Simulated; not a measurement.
# Sb2Nd6Cr, r2SCAN: a self-consistent calculation at fixed positions

Program: an electronic-structure code (development build), plane waves with its own PAW datasets. The cell is a known structure type with other elements put in, at an estimated volume. It was generated, and needn't be a real material.

## Input

Lengths are in Å, energies in eV and positions fractional. Keys for the starting density, mixing and convergence are left out.

```yaml
crystal:
  lattice:
    - [8.35172797, 0.0, 0.0]
    - [-4.17586349, 7.23281291, 0.0]
    - [0.0, 0.0, 4.27658053]
  atoms:
    - { symbol: Sb, position: [0.3333, 0.6667, 0.0] }
    - { symbol: Sb, position: [0.6667, 0.3333, 0.0] }
    - { symbol: Nd, position: [0.599, 0.0, 0.5], spin: 3.0 }
    - { symbol: Nd, position: [0.401, 0.401, 0.5], spin: 3.0 }
    - { symbol: Nd, position: [0.0, 0.599, 0.5], spin: 3.0 }
    - { symbol: Cr, position: [0.0, 0.0, 0.5], spin: 3.0 }
    - { symbol: Nd, position: [0.235, 0.0, 0.0], spin: 3.0 }
    - { symbol: Nd, position: [0.765, 0.765, 0.0], spin: 3.0 }
    - { symbol: Nd, position: [0.0, 0.235, 0.0], spin: 3.0 }
kpoints:
  mp_grid: { grid: [3, 3, 4], shift: [0.0, 0.0, 0.5] }
magnetization:
  spin_polarized: true
scf:
  occupations: { method: cold, width: 0.0438 }
hamiltonian:
  pseudopotentials: { kind: paw }
  xc: r2scan
basis:
  ecutwfc: 500
```

## Result

- Free energy: -60458.6801 eV per cell, -6717.6311 eV per atom (its zero depends on the PAW datasets)
- Energy extrapolated to zero smearing: -60458.6785 eV per cell
- Valence electrons: 128
- k-points at the start of the run: 18 (the crystal's symmetry wasn't imposed)
- Spin: collinear
- Total spin moment of the cell: about 22.0 μB

Electrons near each atom are the smooth valence density's integral over a sphere (radii in Å: Sb 1.40, Nd 1.40, Cr 1.40). The spheres may overlap, only waves up to 11 Å⁻¹ are summed, and the values aren't ionic charges. The spin moments are the program's own, from other spheres that don't overlap.

| Atom | Electrons | Spin moment, μB |
|---|---|---|
| Sb 1 | 13.31 | -0.07 |
| Sb 2 | 13.31 | -0.07 |
| Nd 3 | 11.55 | 3.69 |
| Nd 4 | 11.55 | 3.70 |
| Nd 5 | 11.55 | 3.69 |
| Cr 6 | 13.32 | -3.27 |
| Nd 7 | 11.65 | 3.48 |
| Nd 8 | 11.65 | 3.48 |
| Nd 9 | 11.65 | 3.48 |

Long-wave Fourier components of the smooth valence density, as its integral over the cell times exp(-iG·r), in electrons:

| h k l | d, Å | Re | Im |
|---|---|---|---|
| 0 1 0 | 7.233 | 6.30 | 0.00 |
| 1 0 0 | 7.233 | 6.30 | 0.00 |
| 1 -1 0 | 7.233 | 6.29 | 0.00 |
| 0 0 1 | 4.277 | 11.2 | 0.01 |
| 1 1 0 | 4.176 | 14.7 | 2.89 |
| 1 -2 0 | 4.176 | 14.7 | 2.88 |
| 2 -1 0 | 4.176 | 14.7 | -2.88 |
| 0 1 1 | 3.681 | -6.18 | 0.00 |
| 0 1 -1 | 3.681 | -6.19 | 0.00 |
| 1 0 1 | 3.681 | -6.18 | 0.00 |
| 1 0 -1 | 3.681 | -6.19 | -0.01 |
| 1 -1 1 | 3.681 | -6.21 | -0.01 |
| 1 -1 -1 | 3.681 | -6.20 | 0.01 |
| 0 2 0 | 3.616 | 5.53 | 0.00 |

This state isn't known to be the ground state. An open f shell has many self-consistent states, and a run often ends in a higher one.
